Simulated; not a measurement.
# YRu2Ge2, a composed functional: a self-consistent calculation at fixed positions

Program: an electronic-structure code (development build), plane waves with its own PAW datasets. The cell matches entry 1538035 of the Crystallography Open Database, at 1.030 times its volume per atom.

## Input

Lengths are in Å, energies in eV and positions fractional. Keys for the starting density, mixing and convergence are left out.

```yaml
crystal:
  lattice:
    - [0.0, 4.267044, 0.0]
    - [4.267044, 0.0, 0.0]
    - [2.133522, 2.133522, -4.967445]
  atoms:
    - { symbol: "Y", position: [0.0, 0.0, 0.0] }
    - { symbol: Ru, position: [0.75, 0.25, 0.5] }
    - { symbol: Ru, position: [0.25, 0.75, 0.5] }
    - { symbol: Ge, position: [0.371, 0.371, 0.258] }
    - { symbol: Ge, position: [0.629, 0.629, 0.742] }
kpoints:
  mp_grid: { grid: [5, 5, 4], shift: [0.5, 0.5, 0.0] }
magnetization:
  spin_polarized: false
scf:
  occupations: { method: fermi_dirac }
  lower_state_search: "off"
hamiltonian:
  pseudopotentials: { kind: paw }
  xc: { exchange: { b88: 0.83, rpbe: 0.17 }, correlation: pbesol }
basis:
  ecutwfc: 420
```

## Result

- Free energy: -24296.1354 eV per cell, -4859.2271 eV per atom (its zero depends on the PAW datasets)
- Energy extrapolated to zero smearing: -24296.0915 eV per cell
- Valence electrons: 71
- k-points at the start of the run: 33
- Spin: not polarised

Electrons near each atom are the smooth valence density's integral over a sphere (radii in Å: Y 1.40, Ru 1.40, Ge 1.40). The spheres may overlap, only waves up to 11 Å⁻¹ are summed, and the values aren't ionic charges.

| Atom | Electrons |
|---|---|
| Y 1 | 8.74 |
| Ru 2 | 15.37 |
| Ru 3 | 15.37 |
| Ge 4 | 13.49 |
| Ge 5 | 13.49 |

Long-wave Fourier components of the smooth valence density, as its integral over the cell times exp(-iG·r), in electrons:

| h k l | d, Å | Re | Im |
|---|---|---|---|
| 0 0 1 | 4.967 | -19.7 | 0.00 |
| 0 1 0 | 3.921 | -8.44 | 0.00 |
| 0 1 1 | 3.921 | -8.44 | 0.00 |
| 1 0 0 | 3.921 | -8.44 | 0.00 |
| 1 0 1 | 3.921 | -8.44 | 0.00 |
| 1 1 1 | 3.017 | 5.17 | 0.00 |
| 1 -1 0 | 3.017 | 5.18 | 0.00 |
| 0 1 2 | 2.616 | 17.9 | 0.00 |
| 0 1 -1 | 2.616 | 17.9 | 0.00 |
| 1 0 2 | 2.616 | 17.9 | 0.00 |
| 1 0 -1 | 2.616 | 17.9 | 0.00 |
| 1 1 0 | 2.579 | 20.0 | 0.00 |
| 1 1 2 | 2.579 | 20.0 | 0.00 |
| 1 -1 1 | 2.579 | 20.0 | 0.00 |

This state isn't known to be the ground state.
